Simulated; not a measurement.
# V2Cl2O2, CAM-B3LYP: a self-consistent calculation at fixed positions

Program: an electronic-structure code (development build), plane waves with its own PAW datasets. The cell is a known structure type with other elements put in, at an estimated volume. It was generated, and needn't be a real material.

## Input

Lengths are in Å, energies in eV and positions fractional. Keys for the starting density, mixing and convergence are left out.

```yaml
crystal:
  lattice:
    - [3.82314506, 0.0, 0.0]
    - [0.0, 7.79921488, 0.0]
    - [0.0, 0.0, 3.36436777]
  atoms:
    - { symbol: V, position: [0.0, 0.097, 0.5], spin: 2.0 }
    - { symbol: V, position: [0.5, 0.903, 0.0], spin: -2.0 }
    - { symbol: Cl, position: [0.0, 0.305, 0.0], spin: 0.0 }
    - { symbol: Cl, position: [0.5, 0.695, 0.5], spin: 0.0 }
    - { symbol: O, position: [0.0, 0.917, 0.0], spin: 0.0 }
    - { symbol: O, position: [0.5, 0.083, 0.5], spin: 0.0 }
kpoints:
  mp_grid: { grid: [5, 3, 5], shift: [0, 0, 0] }
magnetization:
  spin_polarized: true
scf:
  occupations: { method: fermi_dirac, width: 0.0232 }
hamiltonian:
  pseudopotentials: { kind: paw }
  xc: cam_b3lyp
basis:
  ecutwfc: 420
```

## Result

- Free energy: -9151.5893 eV per cell, -1525.2649 eV per atom (its zero depends on the PAW datasets)
- Energy extrapolated to zero smearing: -9151.5893 eV per cell
- Valence electrons: 52
- k-points at the start of the run: 18
- Spin: collinear
- Total spin moment of the cell: about 0.0 μB

Electrons near each atom are the smooth valence density's integral over a sphere (radii in Å: V 1.40, Cl 1.28, O 0.95). The spheres may overlap, only waves up to 11 Å⁻¹ are summed, and the values aren't ionic charges. The spin moments are the program's own, from other spheres that don't overlap.

| Atom | Electrons | Spin moment, μB |
|---|---|---|
| V 1 | 12.62 | 1.49 |
| V 2 | 12.62 | -1.49 |
| Cl 3 | 6.32 | 0.00 |
| Cl 4 | 6.32 | 0.00 |
| O 5 | 5.82 | -0.01 |
| O 6 | 5.82 | 0.01 |

Long-wave Fourier components of the smooth valence density, as its integral over the cell times exp(-iG·r), in electrons:

| h k l | d, Å | Re | Im |
|---|---|---|---|
| 0 1 0 | 7.799 | 25.1 | 0.00 |
| 0 2 0 | 3.900 | 4.46 | 0.00 |
| 1 1 0 | 3.433 | 0.00 | -13.2 |
| 1 -1 0 | 3.433 | 0.00 | 13.2 |
| 0 1 1 | 3.089 | 0.00 | 7.14 |
| 0 1 -1 | 3.089 | 0.00 | 7.14 |
| 1 2 0 | 2.730 | 0.00 | -3.44 |
| 1 -2 0 | 2.730 | 0.00 | 3.44 |
| 0 3 0 | 2.600 | 0.96 | 0.00 |
| 0 2 1 | 2.547 | 0.00 | 23.9 |
| 0 2 -1 | 2.547 | 0.00 | 23.9 |
| 1 0 1 | 2.526 | -1.14 | 0.00 |
| 1 0 -1 | 2.526 | -1.14 | 0.00 |
| 1 1 1 | 2.403 | -6.24 | 0.00 |

This state isn't known to be the ground state. A hybrid can settle in a wrong state on a partly filled d or f shell, so these values are doubtful.
